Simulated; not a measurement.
# Pt3Hf2S7, a composed functional: a self-consistent calculation at fixed positions

Program: an electronic-structure code (development build), plane waves with its own PAW datasets. The cell is a known structure type with other elements put in, then strained and with its atoms displaced. It was generated, and needn't be a real material.

## Input

Lengths are in Å, energies in eV and positions fractional. Keys for the starting density, mixing and convergence are left out.

```yaml
crystal:
  lattice:
    - [0.00281, 4.495085, -0.001341]
    - [4.470904, 0.00281, -0.021123]
    - [2.290744, 2.252368, -11.392052]
  atoms:
    - { symbol: Pt, position: [0.003365, 0.000651, 0.002648] }
    - { symbol: Pt, position: [0.191575, 0.176992, 0.636282] }
    - { symbol: Pt, position: [0.825777, 0.820592, 0.36232] }
    - { symbol: Hf, position: [0.405476, 0.40342, 0.198812] }
    - { symbol: Hf, position: [0.597194, 0.593088, 0.799539] }
    - { symbol: S, position: [0.906059, 0.397439, 0.190854] }
    - { symbol: S, position: [0.39667, 0.906303, 0.190136] }
    - { symbol: S, position: [0.084486, 0.593001, 0.809732] }
    - { symbol: S, position: [0.586895, 0.092961, 0.809548] }
    - { symbol: S, position: [0.287972, 0.296818, 0.398485] }
    - { symbol: S, position: [0.698168, 0.693319, 0.605361] }
    - { symbol: S, position: [0.488796, 0.4921, 0.001953] }
kpoints:
  mp_grid: { grid: [4, 4, 2], shift: [0.5, 0.5, 0.5] }
magnetization:
  spin_polarized: false
scf:
  occupations: { method: fermi_dirac }
  lower_state_search: "off"
hamiltonian:
  pseudopotentials: { kind: paw }
  xc:
    exchange: { pbe: { weight: 1.0, kappa: 0.685, mu: 0.1281 } }
    correlation: lyp
basis:
  ecutwfc: 420
```

## Result

- Free energy: -74415.2198 eV per cell, -6201.2683 eV per atom (its zero depends on the PAW datasets)
- Energy extrapolated to zero smearing: -74414.9746 eV per cell
- Valence electrons: 148
- k-points at the start of the run: 16
- Spin: not polarised

Electrons near each atom are the smooth valence density's integral over a sphere (radii in Å: Pt 1.40, Hf 1.40, S 1.32). The spheres may overlap, only waves up to 11 Å⁻¹ are summed, and the values aren't ionic charges.

| Atom | Electrons |
|---|---|
| Pt 1 | 16.52 |
| Pt 2 | 16.50 |
| Pt 3 | 16.49 |
| Hf 4 | 25.18 |
| Hf 5 | 25.19 |
| S 6 | 5.61 |
| S 7 | 5.63 |
| S 8 | 5.61 |
| S 9 | 5.63 |
| S 10 | 5.23 |
| S 11 | 5.29 |
| S 12 | 5.56 |

Long-wave Fourier components of the smooth valence density, as its integral over the cell times exp(-iG·r), in electrons:

| h k l | d, Å | Re | Im |
|---|---|---|---|
| 0 0 1 | 11.380 | 15.3 | -0.27 |
| 0 0 2 | 5.690 | -32.5 | -1.11 |
| 1 0 1 | 4.410 | -14.9 | -1.52 |
| 1 0 0 | 4.409 | -15.6 | -1.14 |
| 0 1 1 | 4.395 | -15.1 | -1.08 |
| 0 1 0 | 4.379 | -15.3 | -0.81 |
| 1 0 2 | 3.868 | 3.37 | 0.45 |
| 0 1 2 | 3.868 | 3.77 | -0.63 |
| 1 0 -1 | 3.866 | 1.83 | 1.32 |
| 0 1 -1 | 3.836 | 1.44 | 0.23 |
| 0 0 3 | 3.793 | -4.11 | -1.08 |
| 0 1 3 | 3.205 | 58.6 | 0.88 |
| 1 0 3 | 3.199 | 58.3 | -1.31 |
| 1 0 -2 | 3.198 | 58.5 | -2.37 |

This state isn't known to be the ground state.
